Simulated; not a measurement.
# Cs2Au2S2, r2SCAN: a self-consistent calculation at fixed positions

Program: an electronic-structure code (development build), plane waves with its own PAW datasets. The cell is a known structure type with other elements put in, at an estimated volume. It was generated, and needn't be a real material.

## Input

Lengths are in Å, energies in eV and positions fractional. Keys for the starting density, mixing and convergence are left out.

```yaml
crystal:
  lattice:
    - [3.552826, 4.27678, 0.0]
    - [3.552826, -4.27678, 0.0]
    - [0.0, 0.0, -6.805162]
  atoms:
    - { symbol: Cs, position: [0.3721, 0.6279, 0.75] }
    - { symbol: Cs, position: [0.6279, 0.3721, 0.25] }
    - { symbol: Au, position: [0.0, 0.0, 0.0] }
    - { symbol: Au, position: [0.0, 0.0, 0.5] }
    - { symbol: S, position: [0.8036, 0.1964, 0.75] }
    - { symbol: S, position: [0.1964, 0.8036, 0.25] }
kpoints:
  mp_grid: { grid: [4, 4, 3], shift: [0.5, 0.5, 0.0] }
magnetization:
  spin_polarized: false
scf:
  occupations: { method: methfessel_paxton, width: 0.1455 }
  lower_state_search: "off"
hamiltonian:
  pseudopotentials: { kind: paw }
  xc: r2scan
basis:
  ecutwfc: 500
```

## Result

- Free energy: -39515.8674 eV per cell, -6585.9779 eV per atom (its zero depends on the PAW datasets)
- Energy extrapolated to zero smearing: -39515.8674 eV per cell
- Valence electrons: 68
- k-points at the start of the run: 12
- Spin: not polarised

Electrons near each atom are the smooth valence density's integral over a sphere (radii in Å: Cs 1.40, Au 1.40, S 1.32). The spheres may overlap, only waves up to 11 Å⁻¹ are summed, and the values aren't ionic charges.

| Atom | Electrons |
|---|---|
| Cs 1 | 6.68 |
| Cs 2 | 6.68 |
| Au 3 | 17.87 |
| Au 4 | 17.87 |
| S 5 | 5.36 |
| S 6 | 5.36 |

Long-wave Fourier components of the smooth valence density, as its integral over the cell times exp(-iG·r), in electrons:

| h k l | d, Å | Re | Im |
|---|---|---|---|
| 0 1 0 | 5.466 | 27.2 | 0.00 |
| 1 0 0 | 5.466 | 27.2 | 0.00 |
| 1 -1 0 | 4.277 | 22.7 | 0.00 |
| 0 1 1 | 4.261 | 0.52 | 0.00 |
| 0 1 -1 | 4.261 | -0.52 | 0.00 |
| 1 0 1 | 4.261 | -0.52 | 0.00 |
| 1 0 -1 | 4.261 | 0.52 | 0.00 |
| 1 -1 1 | 3.621 | -12.4 | 0.00 |
| 1 -1 -1 | 3.621 | 12.4 | 0.00 |
| 1 1 0 | 3.553 | 41.1 | 0.00 |
| 0 0 2 | 3.403 | 11.9 | 0.00 |
| 0 1 2 | 2.889 | 25.0 | 0.00 |
| 0 1 -2 | 2.889 | 25.0 | 0.00 |
| 1 0 2 | 2.889 | 25.0 | 0.00 |

This state isn't known to be the ground state.
